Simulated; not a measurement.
# Cd2P2S6, PBE: a self-consistent calculation at fixed positions

Program: an electronic-structure code (development build), plane waves with its own PAW datasets. The cell matches entry 2101404 of the Crystallography Open Database, at 0.975 times its volume per atom.

## Input

Lengths are in Å, energies in eV and positions fractional. Keys for the starting density, mixing and convergence are left out.

```yaml
crystal:
  lattice:
    - [3.086218, 5.345484, 0.0]
    - [-3.086218, 5.345484, 0.0]
    - [-3.086218, 1.781825, 6.442847]
  atoms:
    - { symbol: Cd, position: [0.3291, 0.3418, 0.9873] }
    - { symbol: Cd, position: [0.67128, 0.65744, 0.01394] }
    - { symbol: P, position: [0.0567, 0.8866, 0.17] }
    - { symbol: P, position: [0.9424, 0.1152, 0.8271] }
    - { symbol: S, position: [0.7651, 0.1362, 0.2603] }
    - { symbol: S, position: [0.0987, 0.5048, 0.2603] }
    - { symbol: S, position: [0.3965, 0.8384, 0.2603] }
    - { symbol: S, position: [0.2303, 0.8648, 0.7413] }
    - { symbol: S, position: [0.9049, 0.489, 0.7413] }
    - { symbol: S, position: [0.6061, 0.1636, 0.7413] }
kpoints:
  mp_grid: { grid: [4, 4, 3], shift: [0.0, 0.5, 0.0] }
magnetization:
  spin_polarized: false
scf:
  occupations: { method: fermi_dirac }
  lower_state_search: "off"
hamiltonian:
  pseudopotentials: { kind: paw }
  xc: pbe
basis:
  ecutwfc: 420
```

## Result

- Free energy: -23436.5297 eV per cell, -2343.6530 eV per atom (its zero depends on the PAW datasets)
- Energy extrapolated to zero smearing: -23436.5297 eV per cell
- Valence electrons: 86
- k-points at the start of the run: 24
- Spin: not polarised

Electrons near each atom are the smooth valence density's integral over a sphere (radii in Å: Cd 1.40, P 1.39, S 1.32). The spheres may overlap, only waves up to 11 Å⁻¹ are summed, and the values aren't ionic charges.

| Atom | Electrons |
|---|---|
| Cd 1 | 18.69 |
| Cd 2 | 18.67 |
| P 3 | 5.53 |
| P 4 | 5.67 |
| S 5 | 5.44 |
| S 6 | 5.44 |
| S 7 | 5.44 |
| S 8 | 5.48 |
| S 9 | 5.48 |
| S 10 | 5.48 |

Long-wave Fourier components of the smooth valence density, as its integral over the cell times exp(-iG·r), in electrons:

| h k l | d, Å | Re | Im |
|---|---|---|---|
| 0 0 1 | 6.443 | 37.8 | -0.10 |
| 0 1 1 | 5.152 | -8.65 | 0.04 |
| 1 0 0 | 5.152 | -8.66 | 0.03 |
| 1 1 0 | 5.152 | -8.66 | -0.03 |
| 0 1 0 | 4.678 | -11.9 | -0.29 |
| 1 0 -1 | 4.678 | -11.9 | -0.30 |
| 1 1 1 | 4.678 | -11.9 | 0.30 |
| 1 1 -1 | 3.585 | -12.6 | -0.26 |
| 0 1 2 | 3.585 | -12.6 | 0.26 |
| 1 0 1 | 3.585 | -12.6 | 0.26 |
| 0 0 2 | 3.221 | 8.41 | -0.08 |
| 0 1 -1 | 3.132 | -18.7 | -0.10 |
| 1 0 -2 | 3.132 | -18.7 | -0.10 |
| 1 1 2 | 3.132 | -18.7 | 0.10 |

This state isn't known to be the ground state.
